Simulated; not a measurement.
# GeAg2S4Ba, Hartree-Fock: a self-consistent calculation at fixed positions

Program: an electronic-structure code (development build), plane waves with its own PAW datasets. The cell matches entry 7209358 of the Crystallography Open Database, at 0.976 times its volume per atom.

## Input

Lengths are in Å, energies in eV and positions fractional. Keys for the starting density, mixing and convergence are left out.

```yaml
crystal:
  lattice:
    - [-3.385885, 3.385885, 3.975489]
    - [3.385885, -3.385885, 3.975489]
    - [3.385885, 3.385885, -3.975489]
  atoms:
    - { symbol: Ge, position: [0.5, 0.5, 0.0] }
    - { symbol: Ag, position: [0.75, 0.25, 0.5] }
    - { symbol: Ag, position: [0.25, 0.75, 0.5] }
    - { symbol: S, position: [0.5323, 0.5323, 0.3766] }
    - { symbol: S, position: [0.4677, 0.8443, 0.0] }
    - { symbol: S, position: [0.1557, 0.1557, 0.6234] }
    - { symbol: S, position: [0.8443, 0.4677, 0.0] }
    - { symbol: Ba, position: [0.0, 0.0, 0.0] }
kpoints:
  mp_grid: { grid: [2, 2, 3], shift: [0, 0, 0] }
magnetization:
  spin_polarized: false
scf:
  occupations: { method: gaussian, width: 0.0733 }
hamiltonian:
  pseudopotentials: { kind: paw }
  xc: hf
basis:
  ecutwfc: 420
```

## Result

The hybrid ran on the mesh above. Its free energy and density were then corrected to a 4×4×4 mesh, by adding the change that a PBE run showed between the two meshes.

- Free energy: -28765.5247 eV per cell, -3595.6906 eV per atom (its zero depends on the PAW datasets)
- Valence electrons: 86
- k-points at the start of the run: 6
- Spin: not polarised

Electrons near each atom are the smooth valence density's integral over a sphere (radii in Å: Ge 1.40, Ag 1.40, S 1.32, Ba 1.40). The spheres may overlap, only waves up to 11 Å⁻¹ are summed, and the values aren't ionic charges.

| Atom | Electrons |
|---|---|
| Ge 1 | 13.42 |
| Ag 2 | 18.09 |
| Ag 3 | 18.09 |
| S 4 | 5.55 |
| S 5 | 5.55 |
| S 6 | 5.54 |
| S 7 | 5.55 |
| Ba 8 | 7.29 |

Long-wave Fourier components of the smooth valence density, as its integral over the cell times exp(-iG·r), in electrons:

| h k l | d, Å | Re | Im |
|---|---|---|---|
| 1 0 -1 | 5.155 | -9.29 | 0.00 |
| 0 1 0 | 5.155 | -9.29 | 0.00 |
| 0 1 -1 | 5.155 | -9.29 | 0.00 |
| 1 0 0 | 5.155 | -9.29 | 0.00 |
| 0 0 1 | 4.788 | -11.7 | 0.00 |
| 1 -1 0 | 4.788 | -11.7 | 0.00 |
| 1 1 -1 | 3.975 | -19.7 | 0.00 |
| 1 -1 -1 | 3.386 | 32.5 | 0.00 |
| 1 -1 1 | 3.386 | 32.5 | 0.00 |
| 0 2 -1 | 3.059 | 38.3 | 8.87 |
| 1 1 0 | 3.059 | 38.3 | -8.86 |
| 1 1 -2 | 3.059 | 38.3 | -8.86 |
| 2 0 -1 | 3.059 | 38.3 | 8.87 |
| 0 1 1 | 2.830 | -4.73 | 5.35 |

This state isn't known to be the ground state.
